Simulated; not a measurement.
# Sb2Na2Ti2N, PBE +U with spin-orbit coupling: a self-consistent calculation at fixed positions

Program: an electronic-structure code (development build), plane waves with its own PAW datasets. The cell is a known structure type with other elements put in, then strained and with its atoms displaced. It was generated, and needn't be a real material.

## Input

Lengths are in Å, energies in eV and positions fractional. Keys for the starting density, mixing and convergence are left out.

```yaml
crystal:
  lattice:
    - [0.124746, 4.321238, -0.096655]
    - [4.129662, 0.124746, -0.071271]
    - [2.269295, 2.415692, -8.335039]
  atoms:
    - { symbol: Sb, position: [0.120904, 0.123113, 0.751129] }
    - { symbol: Sb, position: [0.864266, 0.845256, 0.246689] }
    - { symbol: Na, position: [0.307825, 0.311472, 0.335774] }
    - { symbol: Na, position: [0.711484, 0.690032, 0.620978] }
    - { symbol: Ti, position: [0.496937, 0.9935, 0.997487], spin: 1, spin_axis: [0.25299, 0.26931, -0.92923] }
    - { symbol: Ti, position: [0.01108, 0.536042, 0.01252], spin: -1, spin_axis: [0.25299, 0.26931, -0.92923] }
    - { symbol: "N", position: [0.51894, 0.477505, 0.017491] }
kpoints:
  mp_grid: { grid: [4, 5, 3], shift: [0.0, 0.0, 0.0] }
magnetization:
  noncollinear: true
  spin_orbit: true
scf:
  occupations: { method: cold, width: 0.0296 }
hamiltonian:
  pseudopotentials: { kind: paw_fr }
  xc: pbe
  hubbard:
    projectors: all-electron-ortho-atomic
    sites: [{ species: Ti, l: d, u_eff: 2.81 }]
basis:
  ecutwfc: 420
```

## Result

- Free energy: -21329.6790 eV per cell, -3047.0970 eV per atom (its zero depends on the PAW datasets)
- Energy extrapolated to zero smearing: -21329.6791 eV per cell
- Valence electrons: 77
- k-points at the start of the run: 60
- Spin: spinor wavefunctions
- Total spin moment of the cell: about (1.0, 0.1, -0.4) μB

Electrons near each atom are the smooth valence density's integral over a sphere (radii in Å: Sb 1.40, Na 1.40, Ti 1.40, N 1.02). The spheres may overlap, only waves up to 11 Å⁻¹ are summed, and the values aren't ionic charges. The spin moments are the program's own, under a smooth weight round each atom that overlaps its neighbours', so an atom can show some of a neighbour's spin and they needn't add up to the total.

| Atom | Electrons | Spin moment (x, y, z), μB |
|---|---|---|
| Sb 1 | 13.23 | -0.04, 0.00, 0.01 |
| Sb 2 | 13.32 | -0.03, 0.00, 0.01 |
| Na 3 | 8.34 | 0.00, 0.00, 0.00 |
| Na 4 | 8.28 | 0.00, 0.00, 0.00 |
| Ti 5 | 11.02 | 0.68, 0.04, -0.26 |
| Ti 6 | 10.92 | 0.24, 0.02, -0.08 |
| N 7 | 4.86 | -0.02, 0.00, 0.01 |

Eigenvalues of the Hubbard occupation matrices (spin and orbital together):

- Ti 5 3d: 0.05 0.13 0.16 0.17 0.22 0.25 0.26 0.28 0.34 0.83
- Ti 6 3d: 0.12 0.12 0.16 0.17 0.22 0.29 0.32 0.38 0.41 0.49

Long-wave Fourier components of the smooth valence density, as its integral over the cell times exp(-iG·r), in electrons:

| h k l | d, Å | Re | Im |
|---|---|---|---|
| 0 0 1 | 8.241 | 16.7 | -2.65 |
| 1 0 1 | 4.218 | 3.89 | -0.43 |
| 1 0 0 | 4.127 | 6.74 | 0.69 |
| 0 0 2 | 4.121 | -3.74 | -3.20 |
| 0 1 1 | 4.030 | 6.05 | 3.91 |
| 0 1 0 | 3.969 | 4.62 | 3.20 |
| 1 0 2 | 3.467 | -3.59 | 1.20 |
| 0 1 2 | 3.350 | -1.97 | 6.10 |
| 1 0 -1 | 3.322 | -4.85 | -2.97 |
| 0 1 -1 | 3.247 | -4.76 | -2.71 |
| 1 1 1 | 3.070 | 20.3 | 5.53 |
| 1 1 2 | 2.931 | -13.5 | 0.97 |
| 1 -1 0 | 2.897 | 19.6 | -3.49 |
| 1 1 0 | 2.826 | -22.0 | 2.10 |

This state isn't known to be the ground state.
